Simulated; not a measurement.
# LaSi2Ru2, PBE with spin-orbit coupling: a self-consistent calculation at fixed positions

Program: an electronic-structure code (development build), plane waves with its own PAW datasets. The cell is a known structure type with other elements put in, at an estimated volume. It was generated, and needn't be a real material.

## Input

Lengths are in Å, energies in eV and positions fractional. Keys for the starting density, mixing and convergence are left out.

```yaml
crystal:
  lattice:
    - [0.0, 4.126467, 0.0]
    - [4.126467, 0.0, 0.0]
    - [2.063233, 2.063233, -5.077468]
  atoms:
    - { symbol: La, position: [0.0, 0.0, 0.0] }
    - { symbol: Si, position: [0.375, 0.375, 0.25] }
    - { symbol: Si, position: [0.625, 0.625, 0.75] }
    - { symbol: Ru, position: [0.75, 0.25, 0.5] }
    - { symbol: Ru, position: [0.25, 0.75, 0.5] }
kpoints:
  mp_grid: { grid: [5, 5, 4], shift: [0.0, 0.0, 0.0] }
magnetization:
  noncollinear: true
  spin_orbit: true
scf:
  occupations: { method: cold, width: 0.1037 }
hamiltonian:
  pseudopotentials: { kind: paw_fr }
  xc: pbe
basis:
  ecutwfc: 420
```

## Result

- Free energy: -19291.6734 eV per cell, -3858.3347 eV per atom (its zero depends on the PAW datasets)
- Energy extrapolated to zero smearing: -19291.6736 eV per cell
- Valence electrons: 51
- k-points at the start of the run: 33
- Spin: spinor wavefunctions, with every site's spin moment under 0.01 μB

Electrons near each atom are the smooth valence density's integral over a sphere (radii in Å: La 1.40, Si 1.40, Ru 1.40). The spheres may overlap, only waves up to 11 Å⁻¹ are summed, and the values aren't ionic charges.

| Atom | Electrons |
|---|---|
| La 1 | 8.27 |
| Si 2 | 3.88 |
| Si 3 | 3.88 |
| Ru 4 | 15.40 |
| Ru 5 | 15.40 |

Long-wave Fourier components of the smooth valence density, as its integral over the cell times exp(-iG·r), in electrons:

| h k l | d, Å | Re | Im |
|---|---|---|---|
| 0 0 1 | 5.077 | -19.2 | 0.00 |
| 0 1 0 | 3.823 | 3.09 | 0.00 |
| 0 1 1 | 3.823 | 3.09 | 0.00 |
| 1 0 0 | 3.823 | 3.09 | 0.00 |
| 1 0 1 | 3.823 | 3.09 | 0.00 |
| 1 1 1 | 2.918 | -13.0 | 0.00 |
| 1 -1 0 | 2.918 | -13.0 | 0.00 |
| 0 1 2 | 2.617 | 4.05 | 0.00 |
| 0 1 -1 | 2.617 | 4.05 | 0.00 |
| 1 0 2 | 2.617 | 4.05 | 0.00 |
| 1 0 -1 | 2.617 | 4.05 | 0.00 |
| 0 0 2 | 2.539 | 17.7 | 0.00 |
| 1 1 0 | 2.530 | 18.9 | 0.00 |
| 1 1 2 | 2.530 | 18.9 | 0.00 |

This state isn't known to be the ground state.
